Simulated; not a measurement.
# PdHg2, BLYP: a self-consistent calculation at fixed positions

Program: an electronic-structure code (development build), plane waves with its own PAW datasets. The cell is a known structure type with other elements put in, then strained and with its atoms displaced. It was generated, and needn't be a real material.

## Input

Lengths are in Å, energies in eV and positions fractional. Keys for the starting density, mixing and convergence are left out.

```yaml
crystal:
  lattice:
    - [4.626959, -0.007625, -0.022962]
    - [-0.007625, 4.593394, -0.089711]
    - [-0.015126, -0.059098, 2.959783]
  atoms:
    - { symbol: Pd, position: [0.974249, 0.002599, 0.091392] }
    - { symbol: Hg, position: [0.978914, 0.551373, 0.525871] }
    - { symbol: Hg, position: [0.464716, 0.931758, 0.421785] }
kpoints:
  mp_grid: { grid: [4, 4, 6], shift: [0.0, 0.5, 0.0] }
magnetization:
  spin_polarized: false
scf:
  occupations: { method: gaussian, width: 0.0185 }
  lower_state_search: "off"
hamiltonian:
  pseudopotentials: { kind: paw }
  xc: blyp
basis:
  ecutwfc: 420
```

## Result

- Free energy: -34668.2937 eV per cell, -11556.0979 eV per atom (its zero depends on the PAW datasets)
- Energy extrapolated to zero smearing: -34668.2933 eV per cell
- Valence electrons: 58
- k-points at the start of the run: 48
- Spin: not polarised

Electrons near each atom are the smooth valence density's integral over a sphere (radii in Å: Pd 1.40, Hg 1.40). The spheres may overlap, only waves up to 11 Å⁻¹ are summed, and the values aren't ionic charges.

| Atom | Electrons |
|---|---|
| Pd 1 | 17.57 |
| Hg 2 | 18.78 |
| Hg 3 | 18.77 |

Long-wave Fourier components of the smooth valence density, as its integral over the cell times exp(-iG·r), in electrons:

| h k l | d, Å | Re | Im |
|---|---|---|---|
| 1 0 0 | 4.627 | 14.9 | 0.98 |
| 0 1 0 | 4.591 | 14.2 | 11.5 |
| 1 -1 0 | 3.265 | -12.8 | -0.93 |
| 1 1 0 | 3.253 | -11.4 | -3.75 |
| 0 0 1 | 2.958 | -13.4 | -10.1 |
| 0 1 -1 | 2.533 | 8.32 | 4.29 |
| 1 0 -1 | 2.504 | 7.36 | 0.79 |
| 1 0 1 | 2.481 | 6.40 | 3.16 |
| 0 1 1 | 2.443 | 10.8 | -18.2 |
| 2 0 0 | 2.313 | 26.4 | 9.46 |
| 0 2 0 | 2.295 | 22.6 | 1.23 |
| 1 1 -1 | 2.228 | 24.5 | 6.88 |
| 1 -1 1 | 2.215 | 25.2 | 1.81 |
| 1 -1 -1 | 2.170 | 19.9 | 5.11 |

This state isn't known to be the ground state.
